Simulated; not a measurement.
# Na6O5Pb, RPBE: a self-consistent calculation at fixed positions

Program: an electronic-structure code (development build), plane waves with its own PAW datasets. The cell is strained, with displaced atoms. It was generated, and needn't be a real material.

## Input

Lengths are in Å, energies in eV and positions fractional. Keys for the starting density, mixing and convergence are left out.

```yaml
crystal:
  lattice:
    - [-0.030256, -0.066287, 5.7035]
    - [3.759714, -3.878532, 2.87679]
    - [3.854839, 3.943401, -2.918842]
  atoms:
    - { symbol: Na, position: [0.275154, 0.021816, 0.590208] }
    - { symbol: Na, position: [0.274176, 0.448925, 0.004407] }
    - { symbol: Na, position: [0.642575, 0.025492, 0.439446] }
    - { symbol: Na, position: [0.667981, 0.586873, 0.982623] }
    - { symbol: O, position: [0.036721, 0.220855, 0.309329] }
    - { symbol: O, position: [0.292391, 0.774519, 0.269225] }
    - { symbol: O, position: [0.970892, 0.724798, 0.701327] }
    - { symbol: O, position: [0.729253, 0.297662, 0.705211] }
    - { symbol: O, position: [0.432979, 0.034976, 0.989466] }
    - { symbol: Na, position: [0.741139, 0.488745, 0.510747] }
    - { symbol: Na, position: [0.234069, 0.519376, 0.495688] }
    - { symbol: Pb, position: [0.087825, 0.010642, 0.036828] }
kpoints:
  mp_grid: { grid: [4, 4, 4], shift: [0.5, 0.0, 0.0] }
magnetization:
  spin_polarized: false
scf:
  occupations: { method: fermi_dirac, width: 0.0222 }
  lower_state_search: "off"
hamiltonian:
  pseudopotentials: { kind: paw }
  xc: rpbe
basis:
  ecutwfc: 420
```

## Result

- Free energy: -23700.4452 eV per cell, -1975.0371 eV per atom (its zero depends on the PAW datasets)
- Energy extrapolated to zero smearing: -23700.4452 eV per cell
- Valence electrons: 98
- k-points at the start of the run: 32
- Spin: not polarised

Electrons near each atom are the smooth valence density's integral over a sphere (radii in Å: Na 1.40, O 0.95, Pb 1.40). The spheres may overlap, only waves up to 11 Å⁻¹ are summed, and the values aren't ionic charges.

| Atom | Electrons |
|---|---|
| Na 1 | 8.88 |
| Na 2 | 8.51 |
| Na 3 | 8.59 |
| Na 4 | 8.40 |
| O 5 | 5.77 |
| O 6 | 5.82 |
| O 7 | 5.60 |
| O 8 | 5.65 |
| O 9 | 5.60 |
| Na 10 | 8.90 |
| Na 11 | 8.52 |
| Pb 12 | 12.69 |

Long-wave Fourier components of the smooth valence density, as the integral over the cell of the density times exp(-iG·r), in electrons:

| h k l | d, Å | Re | Im |
|---|---|---|---|
| 0 0 1 | 5.478 | -3.74 | 0.26 |
| 0 1 0 | 5.388 | 1.58 | -2.15 |
| 1 1 -1 | 4.646 | 8.64 | -2.79 |
| 1 0 -1 | 4.587 | 9.57 | -7.77 |
| 1 0 0 | 4.543 | 1.75 | -10.0 |
| 1 1 0 | 4.541 | 4.88 | -11.2 |
| 0 1 -1 | 3.877 | 3.13 | 7.68 |
| 0 1 1 | 3.807 | 2.71 | -2.93 |
| 1 1 -2 | 3.004 | -3.88 | 3.80 |
| 1 0 -2 | 2.972 | -4.53 | 0.54 |
| 1 2 -1 | 2.961 | 5.03 | 2.19 |
| 1 0 1 | 2.936 | -7.77 | -6.57 |
| 1 1 1 | 2.920 | -0.78 | -6.75 |
| 1 -1 0 | 2.920 | -1.82 | -7.45 |

This state isn't known to be the ground state.
